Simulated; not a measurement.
# KCd4P3, PBE: a self-consistent calculation at fixed positions

Program: an electronic-structure code (development build), plane waves with its own PAW datasets. The cell is strained, with displaced atoms. It was generated, and needn't be a real material.

## Input

Lengths are in Å, energies in eV and positions fractional. Keys for the starting density, mixing and convergence are left out.

```yaml
crystal:
  lattice:
    - [4.346042, -0.004417, 0.001063]
    - [-2.176846, 3.767949, 0.001469]
    - [-2.171416, 1.263714, 11.841629]
  atoms:
    - { symbol: K, position: [0.507804, 0.449077, 0.502732] }
    - { symbol: Cd, position: [0.084093, 0.96877, 0.259854] }
    - { symbol: Cd, position: [0.941394, 0.110471, 0.735997] }
    - { symbol: Cd, position: [0.305595, 0.698096, 0.907018] }
    - { symbol: Cd, position: [0.704774, 0.280719, 0.089875] }
    - { symbol: P, position: [0.25942, 0.771243, 0.695267] }
    - { symbol: P, position: [0.805316, 0.2372, 0.317496] }
    - { symbol: P, position: [0.021419, 0.973124, 0.003739] }
kpoints:
  mp_grid: { grid: [5, 5, 2], shift: [0.0, 0.0, 0.5] }
magnetization:
  spin_polarized: false
scf:
  occupations: { method: fermi_dirac }
  lower_state_search: "off"
hamiltonian:
  pseudopotentials: { kind: paw }
  xc: pbe
basis:
  ecutwfc: 420
```

## Result

- Free energy: -36823.7834 eV per cell, -4602.9729 eV per atom (its zero depends on the PAW datasets)
- Energy extrapolated to zero smearing: -36823.7748 eV per cell
- Valence electrons: 104
- k-points at the start of the run: 25
- Spin: not polarised

Electrons near each atom are the smooth valence density's integral over a sphere (radii in Å: K 1.40, Cd 1.40, P 1.39). The spheres may overlap, only waves up to 11 Å⁻¹ are summed, and the values aren't ionic charges.

| Atom | Electrons |
|---|---|
| K 1 | 7.85 |
| Cd 2 | 18.84 |
| Cd 3 | 18.82 |
| Cd 4 | 18.77 |
| Cd 5 | 18.74 |
| P 6 | 4.57 |
| P 7 | 4.53 |
| P 8 | 4.46 |

Long-wave Fourier components of the smooth valence density, as its integral over the cell times exp(-iG·r), in electrons:

| h k l | d, Å | Re | Im |
|---|---|---|---|
| 0 0 1 | 11.841 | 22.3 | 0.44 |
| 0 0 2 | 5.921 | -15.0 | -0.59 |
| 0 0 3 | 3.947 | 4.19 | -0.39 |
| 1 -1 -1 | 3.747 | 7.27 | 6.00 |
| 0 1 0 | 3.744 | 16.4 | -8.73 |
| 1 0 0 | 3.740 | 15.3 | -2.12 |
| 1 -1 0 | 3.686 | -3.55 | 3.68 |
| 0 1 1 | 3.685 | -8.50 | -1.78 |
| 1 0 -1 | 3.679 | -9.02 | 0.32 |
| 1 -1 -2 | 3.469 | -5.03 | -6.50 |
| 0 1 -1 | 3.466 | 6.92 | 6.66 |
| 1 0 1 | 3.464 | 4.89 | -0.93 |
| 0 1 2 | 3.329 | -55.3 | 2.05 |
| 1 -1 1 | 3.328 | -52.2 | -0.94 |

This state isn't known to be the ground state.
